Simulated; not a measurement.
# HBr, PBE0: a self-consistent calculation at fixed positions

Program: an electronic-structure code (development build), plane waves with its own PAW datasets. The cell is strained, with displaced atoms. It was generated, and needn't be a real material.

## Input

Lengths are in Å, energies in eV and positions fractional. Keys for the starting density, mixing and convergence are left out.

```yaml
crystal:
  lattice:
    - [-2.916126, 2.9349, -0.005407]
    - [2.907355, -0.014451, 3.185834]
    - [2.812198, 2.832538, 0.073741]
  atoms:
    - { symbol: H, position: [0.992603, 0.017136, 0.919379] }
    - { symbol: Br, position: [0.480169, 0.981398, 0.43955] }
kpoints:
  mp_grid: { grid: [3, 3, 3], shift: [0, 0, 0] }
magnetization:
  spin_polarized: false
scf:
  occupations: { method: gaussian, width: 0.0447 }
hamiltonian:
  pseudopotentials: { kind: paw }
  xc: pbe0
basis:
  ecutwfc: 420
```

## Result

The hybrid ran on the mesh above. Its free energy and density were then corrected to a 5×6×5 mesh, by adding the change that a PBE run showed between the two meshes.

- Free energy: -2797.7390 eV per cell, -1398.8695 eV per atom (its zero depends on the PAW datasets)
- Valence electrons: 8
- k-points at the start of the run: 14
- Spin: not polarised

Electrons near each atom are the smooth valence density's integral over a sphere (radii in Å: H 0.66, Br 1.40). The spheres may overlap, only waves up to 11 Å⁻¹ are summed, and the values aren't ionic charges.

| Atom | Electrons |
|---|---|
| H 1 | 0.28 |
| Br 2 | 5.80 |

Long-wave Fourier components of the smooth valence density, as its integral over the cell times exp(-iG·r), in electrons:

| h k l | d, Å | Re | Im |
|---|---|---|---|
| 1 -1 0 | 3.461 | -3.06 | 0.06 |
| 1 0 0 | 3.452 | -3.01 | -0.42 |
| 0 1 1 | 3.426 | -2.63 | -1.48 |
| 0 0 1 | 3.315 | -2.69 | -1.00 |
| 0 1 0 | 3.145 | 3.37 | 0.29 |
| 1 0 1 | 2.882 | 2.56 | 1.44 |
| 1 -1 -1 | 2.862 | 2.70 | -1.05 |
| 1 1 1 | 2.151 | 1.05 | 0.70 |
| 1 -2 -1 | 2.147 | 1.13 | -0.54 |
| 1 -1 1 | 2.099 | 1.04 | 0.50 |
| 1 0 -1 | 2.087 | 1.08 | -0.33 |
| 2 -1 0 | 2.069 | 1.08 | 0.16 |
| 0 1 2 | 1.995 | 0.59 | 0.73 |
| 0 2 1 | 1.884 | -0.21 | -0.21 |

This state isn't known to be the ground state.
